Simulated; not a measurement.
# Co6W2, a composed functional: a self-consistent calculation at fixed positions

Program: an electronic-structure code (development build), plane waves with its own PAW datasets. The cell is strained, with displaced atoms. It was generated, and needn't be a real material.

## Input

Lengths are in Å, energies in eV and positions fractional. Keys for the starting density, mixing and convergence are left out.

```yaml
crystal:
  lattice:
    - [2.595933, 4.487875, 0.078031]
    - [-2.470703, 4.415574, 0.074293]
    - [0.003008, 0.070768, 4.096231]
  atoms:
    - { symbol: Co, position: [0.84166, 0.833499, 0.250701] }
    - { symbol: Co, position: [0.115067, 0.673522, 0.728225] }
    - { symbol: Co, position: [0.311962, 0.861861, 0.25334] }
    - { symbol: Co, position: [0.158808, 0.154559, 0.698172] }
    - { symbol: Co, position: [0.776114, 0.388838, 0.242344] }
    - { symbol: Co, position: [0.641834, 0.206007, 0.759203] }
    - { symbol: W, position: [0.384132, 0.294696, 0.235036] }
    - { symbol: W, position: [0.623335, 0.669678, 0.782071] }
kpoints:
  mp_grid: { grid: [4, 4, 5], shift: [0.5, 0.0, 0.5] }
magnetization:
  spin_polarized: false
scf:
  occupations: { method: fermi_dirac }
  lower_state_search: "off"
hamiltonian:
  pseudopotentials: { kind: paw }
  xc: { exchange: { slater: 0.48, rpbe: 0.52 }, correlation: lda }
basis:
  ecutwfc: 420
```

## Result

- Free energy: -51305.7591 eV per cell, -6413.2199 eV per atom (its zero depends on the PAW datasets)
- Energy extrapolated to zero smearing: -51305.5991 eV per cell
- Valence electrons: 130
- k-points at the start of the run: 40
- Spin: not polarised

Electrons near each atom are the smooth valence density's integral over a sphere (radii in Å: Co 1.39, W 1.40). The spheres may overlap, only waves up to 11 Å⁻¹ are summed, and the values aren't ionic charges.

| Atom | Electrons |
|---|---|
| Co 1 | 17.28 |
| Co 2 | 17.17 |
| Co 3 | 17.45 |
| Co 4 | 17.26 |
| Co 5 | 17.58 |
| Co 6 | 17.62 |
| W 7 | 12.88 |
| W 8 | 12.95 |

Long-wave Fourier components of the smooth valence density, as its integral over the cell times exp(-iG·r), in electrons:

| h k l | d, Å | Re | Im |
|---|---|---|---|
| 1 0 0 | 4.456 | -0.41 | 2.96 |
| 1 1 0 | 4.448 | 6.77 | -0.51 |
| 0 1 0 | 4.349 | 3.37 | 0.36 |
| 0 0 1 | 4.094 | -2.53 | -1.04 |
| 1 1 1 | 3.066 | -7.53 | 1.90 |
| 1 0 1 | 3.042 | 4.65 | 10.8 |
| 0 1 1 | 3.006 | 7.23 | -0.82 |
| 1 0 -1 | 2.989 | -15.4 | 2.36 |
| 1 1 -1 | 2.962 | 9.93 | 1.16 |
| 0 1 -1 | 2.957 | -13.0 | 2.96 |
| 2 1 0 | 2.591 | -15.0 | 9.02 |
| 1 -1 0 | 2.533 | -7.30 | -22.1 |
| 1 2 0 | 2.528 | -11.1 | -4.61 |
| 2 0 0 | 2.228 | -26.1 | -9.91 |

This state isn't known to be the ground state.
